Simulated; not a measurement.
# Mn2Se2, a composed functional: a self-consistent calculation at fixed positions

Program: an electronic-structure code (development build), plane waves with its own PAW datasets. The cell is strained, with displaced atoms. It was generated, and needn't be a real material.

## Input

Lengths are in Å, energies in eV and positions fractional. Keys for the starting density, mixing and convergence are left out.

```yaml
crystal:
  lattice:
    - [-2.965929, 5.918128, 2.914304]
    - [2.984858, -0.025019, 2.98327]
    - [2.956349, 2.952529, 0.00349]
  atoms:
    - { symbol: Mn, position: [0.001895, 0.995725, 0.97729] }
    - { symbol: Mn, position: [0.518291, 0.511204, 0.94695] }
    - { symbol: Se, position: [0.120576, 0.35081, 0.248303] }
    - { symbol: Se, position: [0.614912, 0.878331, 0.237821] }
kpoints:
  mp_grid: { grid: [3, 5, 5], shift: [0.0, 0.0, 0.0] }
magnetization:
  spin_polarized: false
scf:
  occupations: { method: cold, width: 0.0214 }
  lower_state_search: "off"
hamiltonian:
  pseudopotentials: { kind: paw }
  xc:
    exchange: { pbe: { weight: 1.0, kappa: 0.937, mu: 0.1539 } }
    correlation: lyp
basis:
  ecutwfc: 420
```

## Result

- Free energy: -18621.9069 eV per cell, -4655.4767 eV per atom (its zero depends on the PAW datasets)
- Energy extrapolated to zero smearing: -18621.9070 eV per cell
- Valence electrons: 62
- k-points at the start of the run: 38
- Spin: not polarised

Electrons near each atom are the smooth valence density's integral over a sphere (radii in Å: Mn 1.40, Se 1.40). The spheres may overlap, only waves up to 11 Å⁻¹ are summed, and the values aren't ionic charges.

| Atom | Electrons |
|---|---|
| Mn 1 | 14.16 |
| Mn 2 | 14.17 |
| Se 3 | 14.99 |
| Se 4 | 15.05 |

Long-wave Fourier components of the smooth valence density, as its integral over the cell times exp(-iG·r), in electrons:

| h k l | d, Å | Re | Im |
|---|---|---|---|
| 1 0 0 | 6.807 | -0.26 | 1.02 |
| 0 1 0 | 3.599 | 1.59 | -0.27 |
| 0 1 1 | 3.579 | -0.58 | -2.05 |
| 1 0 1 | 3.573 | -0.76 | -0.20 |
| 1 -1 0 | 3.457 | 22.8 | 22.6 |
| 1 1 1 | 3.418 | 18.4 | 26.6 |
| 0 0 1 | 3.413 | 22.5 | -18.2 |
| 2 0 0 | 3.403 | 24.0 | -26.1 |
| 1 -1 -1 | 2.966 | -1.70 | -4.31 |
| 1 1 0 | 2.964 | -0.89 | -4.15 |
| 2 0 1 | 2.962 | -0.78 | -0.58 |
| 2 -1 0 | 2.738 | 1.90 | -0.64 |
| 2 1 1 | 2.708 | -0.43 | 1.28 |
| 1 0 -1 | 2.706 | 0.61 | 2.94 |

This state isn't known to be the ground state.
